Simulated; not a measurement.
# Ga2Na6, r2SCAN: a self-consistent calculation at fixed positions

Program: an electronic-structure code (development build), plane waves with its own PAW datasets. The cell is a known structure type with other elements put in, at an estimated volume. It was generated, and needn't be a real material.

## Input

Lengths are in Å, energies in eV and positions fractional. Keys for the starting density, mixing and convergence are left out.

```yaml
crystal:
  lattice:
    - [5.049516, 0.0, 0.0]
    - [-2.524758, 4.373013, 0.0]
    - [0.0, 0.0, 8.919798]
  atoms:
    - { symbol: Ga, position: [0.3333, 0.6667, 0.25] }
    - { symbol: Ga, position: [0.6666, 0.3333, 0.75] }
    - { symbol: Na, position: [0.0, 0.0, 0.25] }
    - { symbol: Na, position: [0.0, 0.0, 0.75] }
    - { symbol: Na, position: [0.3333, 0.6667, 0.583] }
    - { symbol: Na, position: [0.6666, 0.3333, 0.083] }
    - { symbol: Na, position: [0.3333, 0.6667, 0.917] }
    - { symbol: Na, position: [0.6667, 0.3334, 0.417] }
kpoints:
  mp_grid: { grid: [4, 4, 2], shift: [0.0, 0.0, 0.0] }
magnetization:
  spin_polarized: false
scf:
  occupations: { method: methfessel_paxton, width: 0.0539 }
  lower_state_search: "off"
hamiltonian:
  pseudopotentials: { kind: paw }
  xc: r2scan
basis:
  ecutwfc: 500
```

## Result

- Free energy: -16511.5712 eV per cell, -2063.9464 eV per atom (its zero depends on the PAW datasets)
- Energy extrapolated to zero smearing: -16511.5709 eV per cell
- Valence electrons: 80
- k-points at the start of the run: 20
- Spin: not polarised

Electrons near each atom are the smooth valence density's integral over a sphere (radii in Å: Ga 1.40, Na 1.40). The spheres may overlap, only waves up to 11 Å⁻¹ are summed, and the values aren't ionic charges.

| Atom | Electrons |
|---|---|
| Ga 1 | 11.86 |
| Ga 2 | 11.86 |
| Na 3 | 8.35 |
| Na 4 | 8.35 |
| Na 5 | 8.33 |
| Na 6 | 8.33 |
| Na 7 | 8.33 |
| Na 8 | 8.33 |

Long-wave Fourier components of the smooth valence density, as its integral over the cell times exp(-iG·r), in electrons:

| h k l | d, Å | Re | Im |
|---|---|---|---|
| 0 0 2 | 4.460 | -21.7 | 0.00 |
| 0 1 0 | 4.373 | -10.8 | 0.00 |
| 1 0 0 | 4.373 | -10.8 | -0.01 |
| 1 -1 0 | 4.373 | -10.8 | -0.01 |
| 0 1 1 | 3.926 | 5.34 | 0.00 |
| 0 1 -1 | 3.926 | -5.33 | 0.00 |
| 1 0 1 | 3.926 | -5.33 | -0.01 |
| 1 0 -1 | 3.926 | 5.32 | 0.00 |
| 1 -1 1 | 3.926 | 5.33 | 0.00 |
| 1 -1 -1 | 3.926 | -5.33 | 0.00 |
| 0 1 2 | 3.123 | -11.1 | 0.00 |
| 0 1 -2 | 3.123 | -11.1 | 0.00 |
| 1 0 2 | 3.123 | -11.1 | 0.00 |
| 1 0 -2 | 3.123 | -11.1 | 0.00 |

This state isn't known to be the ground state.
